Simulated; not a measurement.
# Zr8O16, PBE +U: a self-consistent calculation at fixed positions

Program: an electronic-structure code (development build), plane waves with its own PAW datasets. The cell is a crystal's, with a point defect. It was generated, and needn't be a real material.

## Input

Lengths are in Å, energies in eV and positions fractional. Keys for the starting density, mixing and convergence are left out.

```yaml
crystal:
  lattice:
    - [0.0, 5.07277838, 5.07277838]
    - [5.07277838, 0.0, 5.07277838]
    - [5.07277838, 5.07277838, 0.0]
  atoms:
    - { symbol: Zr, position: [0.003954061, 0.003954061, 0.003954061] }
    - { symbol: Zr, position: [0.003954061, 0.003954061, 0.488137816] }
    - { symbol: Zr, position: [0.003954061, 0.488137816, 0.003954061] }
    - { symbol: Zr, position: [0.0, 0.5, 0.5] }
    - { symbol: Zr, position: [0.488137816, 0.003954061, 0.003954061] }
    - { symbol: Zr, position: [0.5, 0.0, 0.5] }
    - { symbol: Zr, position: [0.5, 0.5, 0.0] }
    - { symbol: Zr, position: [0.5, 0.5, 0.5] }
    - { symbol: O, position: [0.125, 0.125, 0.125] }
    - { symbol: O, position: [0.125, 0.125, 0.625] }
    - { symbol: O, position: [0.125, 0.625, 0.125] }
    - { symbol: O, position: [0.125, 0.625, 0.625] }
    - { symbol: O, position: [0.625, 0.125, 0.125] }
    - { symbol: O, position: [0.625, 0.125, 0.625] }
    - { symbol: O, position: [0.625, 0.625, 0.125] }
    - { symbol: O, position: [0.625, 0.625, 0.625] }
    - { symbol: O, position: [0.375, 0.375, 0.375] }
    - { symbol: O, position: [0.375, 0.375, 0.875] }
    - { symbol: O, position: [0.375, 0.875, 0.375] }
    - { symbol: O, position: [0.375, 0.875, 0.875] }
    - { symbol: O, position: [0.875, 0.375, 0.375] }
    - { symbol: O, position: [0.875, 0.375, 0.875] }
    - { symbol: O, position: [0.875, 0.875, 0.375] }
    - { symbol: O, position: [0.875, 0.875, 0.875], spin: 1.0 }
kpoints:
  mp_grid: { grid: [3, 3, 3], shift: [0.0, 0.0, 0.0] }
magnetization:
  spin_polarized: true
scf:
  occupations: { method: fermi_dirac }
hamiltonian:
  pseudopotentials: { kind: paw }
  xc: pbe
  hubbard:
    projectors: all-electron-ortho-atomic
    sites: [{ species: O, l: p, u_eff: 6.37 }]
basis:
  ecutwfc: 420
total_charge: 1
```

## Result

- Free energy: -42560.5265 eV per cell, -1773.3553 eV per atom (its zero depends on the PAW datasets)
- Energy extrapolated to zero smearing: -42560.5243 eV per cell
- Valence electrons: 191
- k-points at the start of the run: 14 (the crystal's symmetry wasn't imposed)
- Spin: collinear
- Total spin moment of the cell: about 1.1 μB

Electrons near each atom are the smooth valence density's integral over a sphere (radii in Å: Zr 1.40, O 0.95). The spheres may overlap, only waves up to 11 Å⁻¹ are summed, and the values aren't ionic charges. The spin moments are the program's own, from other spheres that don't overlap.

| Atom | Electrons | Spin moment, μB |
|---|---|---|
| Zr 1 | 10.04 | 0.00 |
| Zr 2 | 10.04 | 0.00 |
| Zr 3 | 10.04 | 0.00 |
| Zr 4 | 10.01 | 0.00 |
| Zr 5 | 10.04 | 0.00 |
| Zr 6 | 10.01 | 0.00 |
| Zr 7 | 10.01 | 0.00 |
| Zr 8 | 10.01 | 0.00 |
| O 9 | 5.94 | 0.02 |
| O 10 | 5.88 | 0.00 |
| O 11 | 5.85 | 0.11 |
| O 12 | 5.88 | 0.00 |
| O 13 | 5.88 | 0.00 |
| O 14 | 5.85 | 0.11 |
| O 15 | 5.88 | 0.00 |
| O 16 | 5.88 | 0.00 |
| O 17 | 5.88 | 0.03 |
| O 18 | 5.89 | 0.00 |
| O 19 | 5.89 | 0.00 |
| O 20 | 5.89 | 0.00 |
| O 21 | 5.89 | 0.00 |
| O 22 | 5.89 | 0.00 |
| O 23 | 5.89 | 0.00 |
| O 24 | 5.63 | 0.71 |

Long-wave Fourier components of the smooth valence density, as its integral over the cell times exp(-iG·r), in electrons:

| h k l | d, Å | Re | Im |
|---|---|---|---|
| 0 0 1 | 5.857 | -0.15 | -1.47 |
| 0 1 0 | 5.857 | -0.15 | -1.47 |
| 1 0 0 | 5.857 | -0.15 | -1.47 |
| 1 1 1 | 5.857 | 0.15 | -1.47 |
| 0 1 1 | 5.073 | 0.00 | -1.94 |
| 1 0 1 | 5.073 | 0.00 | -1.78 |
| 1 1 0 | 5.073 | 0.00 | -1.94 |
| 1 2 1 | 3.587 | 0.30 | 0.00 |
| 2 1 1 | 3.587 | 0.12 | 0.00 |
| 0 1 -1 | 3.587 | -0.12 | 0.00 |
| 1 0 -1 | 3.587 | -0.30 | 0.00 |
| 1 1 2 | 3.587 | 0.12 | 0.00 |
| 1 -1 0 | 3.587 | -0.12 | 0.00 |
| 0 1 2 | 3.059 | 0.12 | -0.45 |

This state isn't known to be the ground state.
